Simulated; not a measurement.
# Cl8VLi6Si, r2SCAN: a self-consistent calculation at fixed positions

Program: an electronic-structure code (development build), plane waves with its own PAW datasets. The cell is a crystal's, with a point defect. It was generated, and needn't be a real material.

## Input

Lengths are in Å, energies in eV and positions fractional. Keys for the starting density, mixing and convergence are left out.

```yaml
crystal:
  lattice:
    - [0.086065, 4.916674, 5.240499]
    - [5.052664, 0.0789, 5.247664]
    - [5.155174, 5.026348, -0.023609]
  atoms:
    - { symbol: Cl, position: [0.264459, 0.230235, 0.249404] }
    - { symbol: Cl, position: [0.734231, 0.752052, 0.731383] }
    - { symbol: V, position: [0.975481, 0.982665, 0.995968] }
    - { symbol: Li, position: [0.521549, 0.960459, 0.020499] }
    - { symbol: Li, position: [0.454911, 0.037144, 0.488281] }
    - { symbol: Li, position: [0.978478, 0.525271, 0.479402] }
    - { symbol: Li, position: [0.049524, 0.492364, 0.992804] }
    - { symbol: Li, position: [0.49732, 0.503483, 0.010684] }
    - { symbol: Li, position: [0.981993, 0.991323, 0.515933] }
    - { symbol: Cl, position: [0.733346, 0.249266, 0.27622] }
    - { symbol: Cl, position: [0.253504, 0.770336, 0.241644] }
    - { symbol: Cl, position: [0.23524, 0.768989, 0.753698] }
    - { symbol: Cl, position: [0.797259, 0.203583, 0.733174] }
    - { symbol: Cl, position: [0.254372, 0.242048, 0.712778] }
    - { symbol: Cl, position: [0.749166, 0.716978, 0.277793] }
    - { symbol: Si, position: [0.489882, 0.52104, 0.457032] }
kpoints:
  mp_grid: { grid: [3, 3, 3], shift: [0.5, 0.0, 0.5] }
magnetization:
  spin_polarized: false
scf:
  occupations: { method: fermi_dirac }
  lower_state_search: "off"
hamiltonian:
  pseudopotentials: { kind: paw }
  xc: r2scan
total_charge: -2
basis:
  ecutwfc: 500
```

## Result

- Free energy: -13455.8756 eV per cell, -840.9922 eV per atom (its zero depends on the PAW datasets)
- Energy extrapolated to zero smearing: -13455.7541 eV per cell
- Valence electrons: 93
- k-points at the start of the run: 14
- Spin: not polarised

Electrons near each atom are the smooth valence density's integral over a sphere (radii in Å: Cl 1.28, V 1.40, Li 1.40, Si 1.40). The spheres may overlap, only waves up to 11 Å⁻¹ are summed, and the values aren't ionic charges.

| Atom | Electrons |
|---|---|
| Cl 1 | 6.37 |
| Cl 2 | 6.33 |
| V 3 | 12.47 |
| Li 4 | 2.76 |
| Li 5 | 3.22 |
| Li 6 | 3.01 |
| Li 7 | 2.68 |
| Li 8 | 2.66 |
| Li 9 | 3.05 |
| Cl 10 | 6.40 |
| Cl 11 | 6.45 |
| Cl 12 | 6.44 |
| Cl 13 | 6.48 |
| Cl 14 | 6.36 |
| Cl 15 | 6.44 |
| Si 16 | 3.55 |

Long-wave Fourier components of the smooth valence density, as its integral over the cell times exp(-iG·r), in electrons:

| h k l | d, Å | Re | Im |
|---|---|---|---|
| 0 0 1 | 5.957 | 4.41 | -1.09 |
| 1 1 1 | 5.921 | 9.28 | 3.92 |
| 0 1 0 | 5.792 | 11.5 | 2.21 |
| 1 0 0 | 5.781 | 8.64 | 0.80 |
| 1 1 0 | 5.256 | 8.96 | 1.08 |
| 0 1 1 | 5.058 | 8.62 | 6.34 |
| 1 0 1 | 4.929 | 8.74 | 3.45 |
| 1 0 -1 | 3.650 | 7.14 | -3.80 |
| 1 2 1 | 3.639 | 6.41 | 3.65 |
| 0 1 -1 | 3.606 | 7.41 | 0.07 |
| 1 1 2 | 3.599 | 6.31 | 6.63 |
| 2 1 1 | 3.585 | 6.71 | 6.36 |
| 1 -1 0 | 3.466 | 8.24 | -0.21 |
| 1 1 -1 | 3.159 | 9.35 | 1.83 |

This state isn't known to be the ground state.
